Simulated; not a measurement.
# Rb2Mn4O4, PBE +U: a self-consistent calculation at fixed positions

Program: an electronic-structure code (development build), plane waves with its own PAW datasets. The cell is a known structure type with other elements put in, at an estimated volume. It was generated, and needn't be a real material.

## Input

Lengths are in Å, energies in eV and positions fractional. Keys for the starting density, mixing and convergence are left out.

```yaml
crystal:
  lattice:
    - [0.0, 5.8544119, 0.0]
    - [5.8544119, 0.0, 0.0]
    - [2.92720645, 2.92720645, -5.14844464]
  atoms:
    - { symbol: Rb, position: [0.875, 0.125, 0.75] }
    - { symbol: Rb, position: [0.125, 0.875, 0.25] }
    - { symbol: Mn, position: [0.5, 0.5, 0.0] }
    - { symbol: Mn, position: [0.5, 0.0, 0.5] }
    - { symbol: Mn, position: [0.0, 0.5, 0.0] }
    - { symbol: Mn, position: [0.5, 0.5, 0.5] }
    - { symbol: O, position: [0.385, 0.135, 0.73] }
    - { symbol: O, position: [0.135, 0.385, 0.23] }
    - { symbol: O, position: [0.615, 0.865, 0.27] }
    - { symbol: O, position: [0.865, 0.615, 0.77] }
kpoints:
  mp_grid: { grid: [4, 4, 4], shift: [0.0, 0.0, 0.0] }
magnetization:
  spin_polarized: true
scf:
  occupations: { method: fermi_dirac, width: 0.031 }
hamiltonian:
  pseudopotentials: { kind: paw }
  xc: pbe
  hubbard:
    projectors: all-electron-ortho-atomic
    sites:
      - { species: Mn, l: d, u_eff: 4.43 }
      - { species: O, l: p, u_eff: 1.82 }
basis:
  ecutwfc: 420
```

## Result

- Free energy: -24392.3659 eV per cell, -2439.2366 eV per atom (its zero depends on the PAW datasets)
- Energy extrapolated to zero smearing: -24392.3642 eV per cell
- Valence electrons: 102
- k-points at the start of the run: 36 (the crystal's symmetry wasn't imposed)
- Spin: collinear
- Total spin moment of the cell: about 0.0 μB

Electrons near each atom are the smooth valence density's integral over a sphere (radii in Å: Rb 1.40, Mn 1.40, O 0.95). The spheres may overlap, only waves up to 11 Å⁻¹ are summed, and the values aren't ionic charges. The spin moments are the program's own, from other spheres that don't overlap.

| Atom | Electrons | Spin moment, μB |
|---|---|---|
| Rb 1 | 7.53 | 0.00 |
| Rb 2 | 7.53 | 0.00 |
| Mn 3 | 14.52 | -3.58 |
| Mn 4 | 14.52 | -3.58 |
| Mn 5 | 14.52 | 3.58 |
| Mn 6 | 14.52 | 3.58 |
| O 7 | 5.73 | 0.00 |
| O 8 | 5.73 | 0.00 |
| O 9 | 5.73 | 0.00 |
| O 10 | 5.73 | 0.00 |

Long-wave Fourier components of the smooth valence density, as its integral over the cell times exp(-iG·r), in electrons:

| h k l | d, Å | Re | Im |
|---|---|---|---|
| 0 1 1 | 5.089 | -17.3 | 0.00 |
| 1 0 1 | 5.089 | 17.3 | 0.00 |
| 0 1 0 | 5.089 | -17.3 | 0.00 |
| 1 0 0 | 5.089 | -17.3 | 0.00 |
| 1 1 2 | 3.226 | 9.76 | 0.00 |
| 1 -1 1 | 3.226 | 9.66 | 0.00 |
| 1 -1 -1 | 3.226 | -9.66 | 0.00 |
| 1 1 0 | 3.226 | -9.76 | 0.00 |
| 0 1 2 | 2.961 | -28.5 | 0.00 |
| 1 0 2 | 2.961 | -28.5 | 0.00 |
| 0 1 -1 | 2.961 | -28.5 | 0.00 |
| 1 0 -1 | 2.961 | 28.5 | 0.00 |
| 0 2 1 | 2.927 | 26.5 | 0.00 |
| 2 0 1 | 2.927 | -26.5 | 0.00 |

This state isn't known to be the ground state.
